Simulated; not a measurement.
# In4Ni2S8, PBE: a self-consistent calculation at fixed positions

Program: an electronic-structure code (development build), plane waves with its own PAW datasets. The cell matches entry 1538642 of the Crystallography Open Database, at 1.048 times its volume per atom.

## Input

Lengths are in Å, energies in eV and positions fractional. Keys for the starting density, mixing and convergence are left out.

```yaml
crystal:
  lattice:
    - [0.0, 5.343036, 5.343036]
    - [5.343036, 0.0, 5.343036]
    - [5.343036, 5.343036, 0.0]
  atoms:
    - { symbol: In, position: [0.625, 0.625, 0.625] }
    - { symbol: In, position: [0.125, 0.625, 0.625] }
    - { symbol: In, position: [0.625, 0.625, 0.125] }
    - { symbol: In, position: [0.625, 0.125, 0.625] }
    - { symbol: Ni, position: [0.0, 0.0, 0.0] }
    - { symbol: Ni, position: [0.25, 0.25, 0.25] }
    - { symbol: S, position: [0.384, 0.384, 0.384] }
    - { symbol: S, position: [0.402, 0.866, 0.866] }
    - { symbol: S, position: [0.384, 0.384, 0.848] }
    - { symbol: S, position: [0.866, 0.402, 0.866] }
    - { symbol: S, position: [0.848, 0.384, 0.384] }
    - { symbol: S, position: [0.866, 0.866, 0.866] }
    - { symbol: S, position: [0.384, 0.848, 0.384] }
    - { symbol: S, position: [0.866, 0.866, 0.402] }
kpoints:
  mp_grid: { grid: [3, 3, 3], shift: [0.0, 0.0, 0.0] }
magnetization:
  spin_polarized: false
scf:
  occupations: { method: fermi_dirac }
  lower_state_search: "off"
hamiltonian:
  pseudopotentials: { kind: paw }
  xc: pbe
basis:
  ecutwfc: 420
```

## Result

- Free energy: -41291.4367 eV per cell, -2949.3883 eV per atom (its zero depends on the PAW datasets)
- Energy extrapolated to zero smearing: -41291.1953 eV per cell
- Valence electrons: 136
- k-points at the start of the run: 4
- Spin: not polarised

Electrons near each atom are the smooth valence density's integral over a sphere (radii in Å: In 1.40, Ni 1.38, S 1.32). The spheres may overlap, only waves up to 11 Å⁻¹ are summed, and the values aren't ionic charges.

| Atom | Electrons |
|---|---|
| In 1 | 11.52 |
| In 2 | 11.52 |
| In 3 | 11.52 |
| In 4 | 11.52 |
| Ni 5 | 17.15 |
| Ni 6 | 17.15 |
| S 7 | 5.33 |
| S 8 | 5.33 |
| S 9 | 5.33 |
| S 10 | 5.33 |
| S 11 | 5.33 |
| S 12 | 5.33 |
| S 13 | 5.33 |
| S 14 | 5.33 |

Long-wave Fourier components of the smooth valence density, as its integral over the cell times exp(-iG·r), in electrons:

| h k l | d, Å | Re | Im |
|---|---|---|---|
| 0 0 1 | 6.170 | -1.39 | 1.39 |
| 0 1 0 | 6.170 | -1.39 | 1.39 |
| 1 0 0 | 6.170 | -1.39 | 1.39 |
| 1 1 1 | 6.170 | -1.39 | -1.39 |
| 0 1 -1 | 3.778 | 30.0 | 0.00 |
| 1 0 -1 | 3.778 | 30.0 | 0.00 |
| 1 1 2 | 3.778 | 30.0 | 0.00 |
| 1 2 1 | 3.778 | 30.0 | 0.00 |
| 1 -1 0 | 3.778 | 30.0 | 0.00 |
| 2 1 1 | 3.778 | 30.0 | 0.00 |
| 0 1 2 | 3.222 | 24.7 | 24.7 |
| 0 2 1 | 3.222 | 24.7 | 24.7 |
| 1 0 2 | 3.222 | 24.7 | 24.7 |
| 1 1 -1 | 3.222 | 24.7 | -24.7 |

This state isn't known to be the ground state.
